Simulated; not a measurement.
# Nd2Cl2O4H4, a composed functional: a self-consistent calculation at fixed positions

Program: an electronic-structure code (development build), plane waves with its own PAW datasets. The cell is strained, with displaced atoms. It was generated, and needn't be a real material.

## Input

Lengths are in Å, energies in eV and positions fractional. Keys for the starting density, mixing and convergence are left out.

```yaml
crystal:
  lattice:
    - [6.128445, 0.092933, 0.00454]
    - [0.058042, 4.006174, -0.040275]
    - [-2.659838, -0.105477, 6.125179]
  atoms:
    - { symbol: Nd, position: [0.317407, 0.24154, 0.137434] }
    - { symbol: Nd, position: [0.701784, 0.767663, 0.888627] }
    - { symbol: Cl, position: [0.266347, 0.743965, 0.447914] }
    - { symbol: Cl, position: [0.736469, 0.275139, 0.542157] }
    - { symbol: O, position: [0.122231, 0.799962, 0.932486] }
    - { symbol: O, position: [0.905293, 0.262457, 0.088794] }
    - { symbol: H, position: [0.116538, 0.777937, 0.7949] }
    - { symbol: H, position: [0.884038, 0.265766, 0.203192] }
    - { symbol: O, position: [0.546608, 0.729829, 0.153314] }
    - { symbol: O, position: [0.424555, 0.252886, 0.830944] }
    - { symbol: H, position: [0.723687, 0.75728, 0.3046] }
    - { symbol: H, position: [0.294067, 0.27936, 0.712606] }
kpoints:
  mp_grid: { grid: [3, 5, 3], shift: [0.0, 0.0, 0.5] }
magnetization:
  spin_polarized: false
scf:
  occupations: { method: fermi_dirac, width: 0.0442 }
hamiltonian:
  pseudopotentials: { kind: paw }
  xc: { exchange: r2scan, correlation: pbe }
basis:
  ecutwfc: 500
```

## Result

- Free energy: -19202.4493 eV per cell, -1600.2041 eV per atom (its zero depends on the PAW datasets)
- Energy extrapolated to zero smearing: -19202.3642 eV per cell
- Valence electrons: 70
- k-points at the start of the run: 23
- Spin: not polarised

Electrons near each atom are the smooth valence density's integral over a sphere (radii in Å: Nd 1.40, Cl 1.28, O 0.95, H 0.66). The spheres may overlap, only waves up to 11 Å⁻¹ are summed, and the values aren't ionic charges.

| Atom | Electrons |
|---|---|
| Nd 1 | 11.46 |
| Nd 2 | 11.40 |
| Cl 3 | 6.29 |
| Cl 4 | 6.28 |
| O 5 | 5.99 |
| O 6 | 6.07 |
| H 7 | 1.23 |
| H 8 | 1.53 |
| O 9 | 5.78 |
| O 10 | 6.00 |
| H 11 | 0.69 |
| H 12 | 1.32 |

Long-wave Fourier components of the smooth valence density, as the integral over the cell of the density times exp(-iG·r), in electrons:

| h k l | d, Å | Re | Im |
|---|---|---|---|
| 0 0 1 | 6.126 | 20.3 | -1.97 |
| 1 0 0 | 5.622 | -9.63 | -1.28 |
| 1 0 -1 | 5.329 | 6.21 | -0.41 |
| 0 1 0 | 4.004 | 0.89 | -0.34 |
| 1 0 1 | 3.506 | -5.61 | 0.05 |
| 0 1 -1 | 3.384 | 6.66 | -0.17 |
| 0 1 1 | 3.320 | -1.87 | 2.64 |
| 1 0 -2 | 3.295 | 7.87 | 1.88 |
| 1 1 0 | 3.291 | -2.39 | -1.59 |
| 1 1 -1 | 3.258 | -3.39 | -0.72 |
| 1 -1 0 | 3.233 | 4.64 | -1.31 |
| 1 -1 -1 | 3.147 | 5.21 | -0.85 |
| 0 0 2 | 3.063 | 5.59 | -0.56 |
| 2 0 -1 | 3.056 | -0.81 | 1.65 |

This state isn't known to be the ground state. Spin polarisation was switched off, and a magnetic state may lie much lower.
